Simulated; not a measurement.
# O8S2Cd2, PBE: a self-consistent calculation at fixed positions

Program: an electronic-structure code (development build), plane waves with its own PAW datasets. The cell is strained, with displaced atoms. It was generated, and needn't be a real material.

## Input

Lengths are in Å, energies in eV and positions fractional. Keys for the starting density, mixing and convergence are left out.

```yaml
crystal:
  lattice:
    - [4.71311, -0.000598, 0.000475]
    - [-0.000601, 4.72919, -0.002151]
    - [0.000663, -0.002989, 6.575074]
  atoms:
    - { symbol: O, position: [0.352334, 0.672466, 0.004395] }
    - { symbol: O, position: [0.663603, 0.185436, 0.506138] }
    - { symbol: S, position: [0.676501, 0.730303, 0.988976] }
    - { symbol: S, position: [0.345831, 0.260953, 0.500591] }
    - { symbol: O, position: [0.700382, 0.0448, 0.002842] }
    - { symbol: O, position: [0.300327, 0.56145, 0.495701] }
    - { symbol: Cd, position: [0.172162, 0.253493, 0.997595] }
    - { symbol: Cd, position: [0.826873, 0.757513, 0.51577] }
    - { symbol: O, position: [0.81475, 0.584898, 0.183752] }
    - { symbol: O, position: [0.800495, 0.592111, 0.813791] }
    - { symbol: O, position: [0.195589, 0.098389, 0.671993] }
    - { symbol: O, position: [0.198073, 0.116008, 0.342594] }
kpoints:
  mp_grid: { grid: [4, 4, 3], shift: [0.0, 0.0, 0.5] }
magnetization:
  spin_polarized: false
scf:
  occupations: { method: fermi_dirac }
  lower_state_search: "off"
hamiltonian:
  pseudopotentials: { kind: paw }
  xc: pbe
basis:
  ecutwfc: 420
```

## Result

- Free energy: -22847.5075 eV per cell, -1903.9590 eV per atom (its zero depends on the PAW datasets)
- Energy extrapolated to zero smearing: -22847.5075 eV per cell
- Valence electrons: 100
- k-points at the start of the run: 26
- Spin: not polarised

Electrons near each atom are the smooth valence density's integral over a sphere (radii in Å: O 0.95, S 1.32, Cd 1.40). The spheres may overlap, only waves up to 11 Å⁻¹ are summed, and the values aren't ionic charges.

| Atom | Electrons |
|---|---|
| O 1 | 5.85 |
| O 2 | 5.86 |
| S 3 | 9.40 |
| S 4 | 10.12 |
| O 5 | 5.89 |
| O 6 | 5.97 |
| Cd 7 | 18.55 |
| Cd 8 | 18.60 |
| O 9 | 5.78 |
| O 10 | 6.00 |
| O 11 | 5.88 |
| O 12 | 6.03 |

Long-wave Fourier components of the smooth valence density, as the integral over the cell of the density times exp(-iG·r), in electrons:

| h k l | d, Å | Re | Im |
|---|---|---|---|
| 0 0 1 | 6.575 | -1.21 | 2.45 |
| 0 1 0 | 4.729 | -1.22 | -0.78 |
| 1 0 0 | 4.713 | 9.55 | 0.43 |
| 0 1 -1 | 3.841 | -1.96 | -13.9 |
| 0 1 1 | 3.838 | -5.06 | -12.2 |
| 1 0 1 | 3.831 | -1.74 | -11.2 |
| 1 0 -1 | 3.830 | 1.42 | -12.3 |
| 1 -1 0 | 3.339 | 30.3 | -1.52 |
| 1 1 0 | 3.338 | -29.6 | -2.29 |
| 0 0 2 | 3.288 | 40.9 | -2.26 |
| 1 -1 1 | 2.978 | -2.04 | 18.8 |
| 1 1 -1 | 2.977 | -3.09 | -15.4 |
| 1 -1 -1 | 2.976 | -4.14 | 14.9 |
| 1 1 1 | 2.976 | -3.03 | -17.5 |

This state isn't known to be the ground state.
